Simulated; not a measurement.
# S8Pd2P2Na2, a composed functional: a self-consistent calculation at fixed positions

Program: an electronic-structure code (development build), plane waves with its own PAW datasets. The cell matches entry 1532618 of the Crystallography Open Database, at 0.974 times its volume per atom.

## Input

Lengths are in Å, energies in eV and positions fractional. Keys for the starting density, mixing and convergence are left out.

```yaml
crystal:
  lattice:
    - [0.0, 7.244045, 0.0]
    - [7.244045, 0.0, 0.0]
    - [3.622022, 3.622022, -6.062379]
  atoms:
    - { symbol: S, position: [0.29176, 0.491, 0.71724] }
    - { symbol: S, position: [0.491, 0.991, 0.71724] }
    - { symbol: S, position: [0.991, 0.79176, 0.71724] }
    - { symbol: S, position: [0.79176, 0.29176, 0.71724] }
    - { symbol: S, position: [0.20824, 0.70824, 0.28276] }
    - { symbol: S, position: [0.009, 0.20824, 0.28276] }
    - { symbol: S, position: [0.509, 0.009, 0.28276] }
    - { symbol: S, position: [0.70824, 0.509, 0.28276] }
    - { symbol: Pd, position: [0.0, 0.5, 0.0] }
    - { symbol: Pd, position: [0.5, 0.0, 0.0] }
    - { symbol: P, position: [0.25, 0.75, 0.5] }
    - { symbol: P, position: [0.75, 0.25, 0.5] }
    - { symbol: Na, position: [0.25, 0.25, 0.5] }
    - { symbol: Na, position: [0.75, 0.75, 0.5] }
kpoints:
  mp_grid: { grid: [3, 3, 3], shift: [0.0, 0.0, 0.0] }
magnetization:
  spin_polarized: false
scf:
  occupations: { method: cold, width: 0.0215 }
  lower_state_search: "off"
hamiltonian:
  pseudopotentials: { kind: paw }
  xc: { exchange: { pbe: 0.35, rpbe: 0.65 }, correlation: lyp }
basis:
  ecutwfc: 420
```

## Result

- Free energy: -25696.5960 eV per cell, -1835.4711 eV per atom (its zero depends on the PAW datasets)
- Energy extrapolated to zero smearing: -25696.5960 eV per cell
- Valence electrons: 112
- k-points at the start of the run: 6
- Spin: not polarised

Electrons near each atom are the smooth valence density's integral over a sphere (radii in Å: S 1.32, Pd 1.40, P 1.39, Na 1.40). The spheres may overlap, only waves up to 11 Å⁻¹ are summed, and the values aren't ionic charges.

| Atom | Electrons |
|---|---|
| S 1 | 5.57 |
| S 2 | 5.57 |
| S 3 | 5.57 |
| S 4 | 5.57 |
| S 5 | 5.57 |
| S 6 | 5.57 |
| S 7 | 5.57 |
| S 8 | 5.57 |
| Pd 9 | 17.60 |
| Pd 10 | 17.60 |
| P 11 | 5.77 |
| P 12 | 5.77 |
| Na 13 | 8.20 |
| Na 14 | 8.20 |

Long-wave Fourier components of the smooth valence density, as the integral over the cell of the density times exp(-iG·r), in electrons:

| h k l | d, Å | Re | Im |
|---|---|---|---|
| 0 0 1 | 6.062 | 0.26 | 0.00 |
| 1 1 1 | 5.122 | -34.1 | 0.00 |
| 1 -1 0 | 5.122 | -34.1 | 0.00 |
| 1 1 0 | 3.913 | -34.8 | 0.00 |
| 1 1 2 | 3.913 | -34.8 | 0.00 |
| 1 -1 1 | 3.913 | -34.8 | 0.00 |
| 1 -1 -1 | 3.913 | -34.8 | 0.00 |
| 0 2 1 | 3.622 | 36.8 | 0.00 |
| 2 0 1 | 3.622 | 36.8 | 0.00 |
| 1 2 1 | 3.130 | 10.8 | 0.00 |
| 1 2 2 | 3.130 | 10.8 | 0.00 |
| 1 -2 0 | 3.130 | -10.8 | 0.00 |
| 1 -2 -1 | 3.130 | -10.8 | 0.00 |
| 2 1 1 | 3.130 | -10.8 | 0.00 |

This state isn't known to be the ground state.
